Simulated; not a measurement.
# B, r2SCAN: a self-consistent calculation at fixed positions

Program: an electronic-structure code (development build), plane waves with its own PAW datasets. The system is an isolated atom, molecule or cluster in a periodic box.

## Input

Lengths are in Å, energies in eV and positions fractional. Keys for the starting density, mixing and convergence are left out.

```yaml
crystal:
  lattice:
    - [11.149514, 0.0, 0.0]
    - [0.0, 11.36938, 0.0]
    - [0.0, 0.0, 9.682816]
  atoms:
    - { symbol: B, position: [0.372161, 0.098456, 0.162218] }
kpoints:
  mp_grid: { grid: [1, 1, 1], shift: [0.0, 0.0, 0.0] }
magnetization:
  spin_polarized: false
scf:
  occupations: { method: fermi_dirac }
  lower_state_search: "off"
hamiltonian:
  pseudopotentials: { kind: paw }
  xc: r2scan
basis:
  ecutwfc: 500
```

## Result

- Free energy: -149.7976 eV per cell, -149.7976 eV per atom (its zero depends on the PAW datasets)
- Energy extrapolated to zero smearing: -149.6624 eV per cell
- Valence electrons: 3
- k-points at the start of the run: 1
- Spin: not polarised

Electrons near each atom are the smooth valence density's integral over a sphere (radii in Å: B 1.15). The spheres may overlap, only waves up to 11 Å⁻¹ are summed, and the values aren't ionic charges.

| Atom | Electrons |
|---|---|
| B 1 | 1.86 |

Long-wave Fourier components of the smooth valence density, as its integral over the cell times exp(-iG·r), in electrons:

| h k l | d, Å | Re | Im |
|---|---|---|---|
| 0 1 0 | 11.369 | 2.27 | -1.61 |
| 1 0 0 | 11.149 | -1.93 | -2.00 |
| 0 0 1 | 9.683 | 1.42 | -2.31 |
| 1 1 0 | 7.960 | -2.53 | -0.47 |
| 1 -1 0 | 7.960 | -0.38 | -2.55 |
| 0 1 1 | 7.372 | -0.17 | -2.51 |
| 0 1 -1 | 7.372 | 2.32 | 0.98 |
| 1 0 1 | 7.311 | -2.45 | 0.54 |
| 1 0 -1 | 7.311 | 0.62 | -2.43 |
| 1 1 1 | 6.149 | -1.57 | 1.73 |
| 1 1 -1 | 6.149 | -0.84 | -2.18 |
| 1 -1 1 | 6.149 | -2.15 | -0.92 |
| 1 -1 -1 | 6.149 | 1.79 | -1.51 |
| 0 2 0 | 5.685 | 0.73 | -2.12 |

This state isn't known to be the ground state.
